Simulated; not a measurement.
# Er2, PBE: a self-consistent calculation at fixed positions

Program: an electronic-structure code (development build), plane waves with its own PAW datasets. The system is an isolated atom, molecule or cluster in a periodic box.

## Input

Lengths are in Å, energies in eV and positions fractional. Keys for the starting density, mixing and convergence are left out.

```yaml
crystal:
  lattice:
    - [11.43389, 0.0, 0.0]
    - [0.0, 10.225499, 0.0]
    - [0.0, 0.0, 6.281572]
  atoms:
    - { symbol: Er, position: [0.377464, 0.491, 0.178528] }
    - { symbol: Er, position: [0.791852, 0.366988, 0.310538] }
kpoints:
  mp_grid: { grid: [1, 1, 1], shift: [0.0, 0.0, 0.0] }
magnetization:
  spin_polarized: false
scf:
  occupations: { method: fermi_dirac }
  lower_state_search: "off"
hamiltonian:
  pseudopotentials: { kind: paw }
  xc: pbe
basis:
  ecutwfc: 420
```

## Result

- Free energy: -24169.4817 eV per cell, -12084.7408 eV per atom (its zero depends on the PAW datasets)
- Energy extrapolated to zero smearing: -24168.9059 eV per cell
- Valence electrons: 44
- k-points at the start of the run: 1
- Spin: not polarised

Electrons near each atom are the smooth valence density's integral over a sphere (radii in Å: Er 1.40). The spheres may overlap, only waves up to 11 Å⁻¹ are summed, and the values aren't ionic charges.

| Atom | Electrons |
|---|---|
| Er 1 | 19.87 |
| Er 2 | 19.87 |

Long-wave Fourier components of the smooth valence density, as its integral over the cell times exp(-iG·r), in electrons:

| h k l | d, Å | Re | Im |
|---|---|---|---|
| 1 0 0 | 11.434 | -9.70 | 5.71 |
| 0 1 0 | 10.226 | -34.9 | -16.7 |
| 1 1 0 | 7.622 | 24.6 | -2.12 |
| 1 -1 0 | 7.622 | -2.70 | 4.00 |
| 0 0 1 | 6.282 | 1.21 | -35.2 |
| 2 0 0 | 5.717 | -15.9 | 28.6 |
| 1 0 1 | 5.505 | -2.56 | -4.71 |
| 1 0 -1 | 5.505 | -12.7 | -19.9 |
| 0 1 1 | 5.352 | -17.1 | 32.9 |
| 0 1 -1 | 5.352 | 10.3 | -23.6 |
| 0 2 0 | 5.113 | 16.5 | 20.5 |
| 2 1 0 | 4.990 | 17.9 | -12.7 |
| 2 -1 0 | 4.990 | 2.20 | -36.2 |
| 1 1 1 | 4.848 | -0.45 | -8.74 |

This state isn't known to be the ground state.
